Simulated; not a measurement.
# F6Be3, r2SCAN: a self-consistent calculation at fixed positions

Program: an electronic-structure code (development build), plane waves with its own PAW datasets. The cell is strained, with displaced atoms. It was generated, and needn't be a real material.

## Input

Lengths are in Å, energies in eV and positions fractional. Keys for the starting density, mixing and convergence are left out.

```yaml
crystal:
  lattice:
    - [2.348982, 4.068701, 0.006607]
    - [-2.352165, 4.070539, -0.007947]
    - [0.015931, -0.000847, 5.165793]
  atoms:
    - { symbol: F, position: [0.430797, 0.854902, 0.22909] }
    - { symbol: F, position: [0.739641, 0.422835, 0.560357] }
    - { symbol: F, position: [0.839176, 0.711868, 0.89525] }
    - { symbol: F, position: [0.275464, 0.13176, 0.807035] }
    - { symbol: F, position: [0.155085, 0.552093, 0.451596] }
    - { symbol: F, position: [0.567087, 0.248518, 0.119873] }
    - { symbol: Be, position: [0.490494, 0.538648, 0.352889] }
    - { symbol: Be, position: [0.976187, 0.475207, 0.652009] }
    - { symbol: Be, position: [0.517962, 0.003189, 0.99938] }
kpoints:
  mp_grid: { grid: [5, 5, 4], shift: [0.5, 0.5, 0.0] }
magnetization:
  spin_polarized: false
scf:
  occupations: { method: fermi_dirac }
  lower_state_search: "off"
hamiltonian:
  pseudopotentials: { kind: paw }
  xc: r2scan
basis:
  ecutwfc: 500
```

## Result

- Free energy: -5151.3515 eV per cell, -572.3724 eV per atom (its zero depends on the PAW datasets)
- Energy extrapolated to zero smearing: -5151.3515 eV per cell
- Valence electrons: 48
- k-points at the start of the run: 51
- Spin: not polarised

Electrons near each atom are the smooth valence density's integral over a sphere (radii in Å: F 0.96, Be 1.31). The spheres may overlap, only waves up to 11 Å⁻¹ are summed, and the values aren't ionic charges.

| Atom | Electrons |
|---|---|
| F 1 | 6.88 |
| F 2 | 6.95 |
| F 3 | 6.86 |
| F 4 | 6.88 |
| F 5 | 6.86 |
| F 6 | 6.87 |
| Be 7 | 5.32 |
| Be 8 | 6.70 |
| Be 9 | 7.61 |

Long-wave Fourier components of the smooth valence density, as its integral over the cell times exp(-iG·r), in electrons:

| h k l | d, Å | Re | Im |
|---|---|---|---|
| 0 0 1 | 5.166 | 0.72 | -0.33 |
| 0 1 0 | 4.072 | -5.45 | -0.68 |
| 1 1 0 | 4.070 | -9.22 | -1.35 |
| 1 0 0 | 4.069 | -6.68 | 0.24 |
| 0 1 -1 | 3.207 | 8.93 | 0.99 |
| 1 0 1 | 3.205 | -7.70 | 11.9 |
| 1 1 -1 | 3.197 | -9.67 | 10.2 |
| 1 1 1 | 3.196 | -2.85 | -4.40 |
| 0 1 1 | 3.189 | 14.5 | -0.99 |
| 1 0 -1 | 3.189 | -3.56 | -6.87 |
| 0 0 2 | 2.583 | 0.88 | 1.27 |
| 1 2 0 | 2.351 | -2.07 | -11.1 |
| 1 -1 0 | 2.350 | -5.83 | -10.6 |
| 2 1 0 | 2.349 | -3.17 | 8.93 |

This state isn't known to be the ground state.
